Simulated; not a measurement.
# S2Dy2F2, r2SCAN: a self-consistent calculation at fixed positions

Program: an electronic-structure code (development build), plane waves with its own PAW datasets. The cell is a known structure type with other elements put in, at an estimated volume. It was generated, and needn't be a real material.

## Input

Lengths are in Å, energies in eV and positions fractional. Keys for the starting density, mixing and convergence are left out.

```yaml
crystal:
  lattice:
    - [4.09893129, 0.0, 0.0]
    - [-2.04946565, 3.54978418, 0.0]
    - [-2.04946565, 1.18326106, 8.46648132]
  atoms:
    - { symbol: S, position: [0.3911, 0.6089, 0.1733] }
    - { symbol: S, position: [0.6089, 0.3911, 0.8267] }
    - { symbol: Dy, position: [0.5, 0.5, 0.5] }
    - { symbol: F, position: [0.1673, 0.8327, 0.5019] }
    - { symbol: F, position: [0.8327, 0.1673, 0.4981] }
    - { symbol: Dy, position: [0.0, 0.0, 0.0] }
kpoints:
  mp_grid: { grid: [5, 5, 2], shift: [0.5, 0.5, 0.5] }
magnetization:
  spin_polarized: false
scf:
  occupations: { method: fermi_dirac, width: 0.0334 }
hamiltonian:
  pseudopotentials: { kind: paw }
  xc: r2scan
basis:
  ecutwfc: 500
```

## Result

- Free energy: -24670.5215 eV per cell, -4111.7536 eV per atom (its zero depends on the PAW datasets)
- Energy extrapolated to zero smearing: -24670.4498 eV per cell
- Valence electrons: 66
- k-points at the start of the run: 15
- Spin: not polarised

Electrons near each atom are the smooth valence density's integral over a sphere (radii in Å: S 1.32, Dy 1.40, F 0.96). The spheres may overlap, only waves up to 11 Å⁻¹ are summed, and the values aren't ionic charges.

| Atom | Electrons |
|---|---|
| S 1 | 5.39 |
| S 2 | 5.39 |
| Dy 3 | 17.64 |
| F 4 | 6.76 |
| F 5 | 6.76 |
| Dy 6 | 17.70 |

Long-wave Fourier components of the smooth valence density, as its integral over the cell times exp(-iG·r), in electrons:

| h k l | d, Å | Re | Im |
|---|---|---|---|
| 0 0 1 | 8.466 | -8.56 | 0.00 |
| 0 0 2 | 4.233 | 38.2 | 0.00 |
| 0 1 0 | 3.516 | 0.65 | 0.00 |
| 1 -1 -1 | 3.516 | 0.64 | 0.00 |
| 1 0 0 | 3.516 | 0.65 | 0.00 |
| 0 1 1 | 3.419 | 22.6 | 0.00 |
| 1 -1 0 | 3.419 | 22.6 | 0.00 |
| 1 0 -1 | 3.419 | 22.6 | 0.00 |
| 0 1 -1 | 3.099 | 15.0 | 0.00 |
| 1 0 1 | 3.099 | 15.0 | 0.00 |
| 1 -1 -2 | 3.099 | 15.0 | 0.00 |
| 0 1 2 | 2.910 | 10.5 | 0.00 |
| 1 0 -2 | 2.910 | 10.5 | 0.00 |
| 1 -1 1 | 2.910 | 10.5 | 0.00 |

This state isn't known to be the ground state.
